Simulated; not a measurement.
# O8As4Rb4, a composed functional: a self-consistent calculation at fixed positions

Program: an electronic-structure code (development build), plane waves with its own PAW datasets. The cell matches entry 7222741 of the Crystallography Open Database, at 0.964 times its volume per atom.

## Input

Lengths are in Å, energies in eV and positions fractional. Keys for the starting density, mixing and convergence are left out.

```yaml
crystal:
  lattice:
    - [7.20826218, 0.0, 0.0]
    - [0.0, 7.65772899, 0.0]
    - [0.0, 0.0, 5.34519757]
  atoms:
    - { symbol: O, position: [0.267, 0.0455, 0.25] }
    - { symbol: O, position: [0.733, 0.9545, 0.75] }
    - { symbol: O, position: [0.267, 0.4545, 0.75] }
    - { symbol: O, position: [0.733, 0.5455, 0.25] }
    - { symbol: As, position: [0.1463, 0.8635, 0.25] }
    - { symbol: As, position: [0.8537, 0.1365, 0.75] }
    - { symbol: As, position: [0.1463, 0.6365, 0.75] }
    - { symbol: As, position: [0.8537, 0.3635, 0.25] }
    - { symbol: Rb, position: [0.3615, 0.3967, 0.25] }
    - { symbol: Rb, position: [0.6385, 0.6033, 0.75] }
    - { symbol: Rb, position: [0.3615, 0.1033, 0.75] }
    - { symbol: Rb, position: [0.6385, 0.8967, 0.25] }
    - { symbol: O, position: [0.266, 0.75, 0.0] }
    - { symbol: O, position: [0.734, 0.25, 0.5] }
    - { symbol: O, position: [0.734, 0.25, 0.0] }
    - { symbol: O, position: [0.266, 0.75, 0.5] }
kpoints:
  mp_grid: { grid: [3, 3, 4], shift: [0.0, 0.0, 0.0] }
magnetization:
  spin_polarized: false
scf:
  occupations: { method: fermi_dirac }
  lower_state_search: "off"
hamiltonian:
  pseudopotentials: { kind: paw }
  xc:
    exchange: { pbe: { weight: 1.0, kappa: 0.625, mu: 0.1267 } }
    correlation: pbe
basis:
  ecutwfc: 420
```

## Result

- Free energy: -36551.6327 eV per cell, -2284.4770 eV per atom (its zero depends on the PAW datasets)
- Energy extrapolated to zero smearing: -36551.6327 eV per cell
- Valence electrons: 144
- k-points at the start of the run: 12
- Spin: not polarised

Electrons near each atom are the smooth valence density's integral over a sphere (radii in Å: O 0.95, As 1.40, Rb 1.40). The spheres may overlap, only waves up to 11 Å⁻¹ are summed, and the values aren't ionic charges.

| Atom | Electrons |
|---|---|
| O 1 | 5.79 |
| O 2 | 5.79 |
| O 3 | 5.79 |
| O 4 | 5.79 |
| As 5 | 15.61 |
| As 6 | 15.61 |
| As 7 | 15.61 |
| As 8 | 15.61 |
| Rb 9 | 7.50 |
| Rb 10 | 7.50 |
| Rb 11 | 7.50 |
| Rb 12 | 7.50 |
| O 13 | 5.78 |
| O 14 | 5.78 |
| O 15 | 5.78 |
| O 16 | 5.78 |

Long-wave Fourier components of the smooth valence density, as its integral over the cell times exp(-iG·r), in electrons:

| h k l | d, Å | Re | Im |
|---|---|---|---|
| 1 0 0 | 7.208 | 8.82 | 0.00 |
| 1 1 0 | 5.249 | 33.6 | 0.00 |
| 1 -1 0 | 5.249 | -33.6 | 0.00 |
| 0 2 0 | 3.829 | -3.70 | 0.00 |
| 1 1 1 | 3.745 | -29.7 | 0.00 |
| 1 1 -1 | 3.745 | 29.7 | 0.00 |
| 1 -1 1 | 3.745 | -29.7 | 0.00 |
| 1 -1 -1 | 3.745 | 29.7 | 0.00 |
| 2 0 0 | 3.604 | -53.3 | 0.00 |
| 1 2 0 | 3.381 | -7.15 | 0.00 |
| 1 -2 0 | 3.381 | -7.15 | 0.00 |
| 2 1 0 | 3.261 | 38.5 | 0.00 |
| 2 -1 0 | 3.261 | -38.5 | 0.00 |
| 0 2 1 | 3.113 | 47.0 | 0.00 |

This state isn't known to be the ground state.
